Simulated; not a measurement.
# Mg2C2O6, a composed functional: a self-consistent calculation at fixed positions

Program: an electronic-structure code (development build), plane waves with its own PAW datasets. The cell matches entry 9010226 of the Crystallography Open Database, at 1.026 times its volume per atom.

## Input

Lengths are in Å, energies in eV and positions fractional. Keys for the starting density, mixing and convergence are left out.

```yaml
crystal:
  lattice:
    - [2.336468, 4.04688, 0.0]
    - [-2.336468, 4.04688, 0.0]
    - [0.0, -2.697917, 5.048646]
  atoms:
    - { symbol: Mg, position: [0.0, 0.0, 0.0] }
    - { symbol: Mg, position: [0.5, 0.5, 0.5] }
    - { symbol: C, position: [0.25, 0.25, 0.75] }
    - { symbol: C, position: [0.75, 0.75, 0.25] }
    - { symbol: O, position: [0.529, 0.971, 0.75] }
    - { symbol: O, position: [0.25, 0.529, 0.75] }
    - { symbol: O, position: [0.971, 0.25, 0.75] }
    - { symbol: O, position: [0.471, 0.029, 0.25] }
    - { symbol: O, position: [0.75, 0.471, 0.25] }
    - { symbol: O, position: [0.029, 0.75, 0.25] }
kpoints:
  mp_grid: { grid: [3, 3, 2], shift: [0, 0, 0] }
magnetization:
  spin_polarized: false
scf:
  occupations: { method: fermi_dirac }
hamiltonian:
  pseudopotentials: { kind: paw }
  xc:
    exchange: pbe
    correlation: pbe
    exx: [{ coeff: 0.332, omega: 0.64 }, { coeff: 0.108 }]
basis:
  ecutwfc: 420
```

## Result

The hybrid ran on the mesh above. Its free energy and density were then corrected to a 5×5×4 mesh, by adding the change that a PBE run showed between the two meshes.

- Free energy: -7758.5599 eV per cell, -775.8560 eV per atom (its zero depends on the PAW datasets)
- Valence electrons: 64
- k-points at the start of the run: 8
- Spin: not polarised

Electrons near each atom are the smooth valence density's integral over a sphere (radii in Å: Mg 1.40, C 1.06, O 0.95). The spheres may overlap, only waves up to 11 Å⁻¹ are summed, and the values aren't ionic charges.

| Atom | Electrons |
|---|---|
| Mg 1 | 9.40 |
| Mg 2 | 9.40 |
| C 3 | 5.73 |
| C 4 | 5.73 |
| O 5 | 6.01 |
| O 6 | 6.02 |
| O 7 | 6.02 |
| O 8 | 6.01 |
| O 9 | 6.02 |
| O 10 | 6.02 |

Long-wave Fourier components of the smooth valence density, as its integral over the cell times exp(-iG·r), in electrons:

| h k l | d, Å | Re | Im |
|---|---|---|---|
| 1 0 -1 | 3.569 | 4.24 | 0.00 |
| 0 1 -1 | 3.569 | 4.24 | 0.00 |
| 1 1 0 | 3.569 | 4.24 | 0.00 |
| 0 1 1 | 2.765 | 22.6 | 0.00 |
| 1 0 1 | 2.765 | 22.6 | 0.00 |
| 1 1 -2 | 2.765 | 22.6 | 0.00 |
| 0 0 2 | 2.524 | -14.0 | 0.00 |
| 1 -1 0 | 2.337 | 5.78 | 0.00 |
| 2 1 -1 | 2.337 | 5.78 | 0.00 |
| 1 2 -1 | 2.337 | 5.78 | 0.00 |
| 1 -1 1 | 2.120 | -15.4 | 0.00 |
| 1 -1 -1 | 2.120 | 15.4 | 0.00 |
| 2 1 0 | 2.120 | 15.4 | 0.00 |
| 2 1 -2 | 2.120 | -15.4 | 0.00 |

This state isn't known to be the ground state.
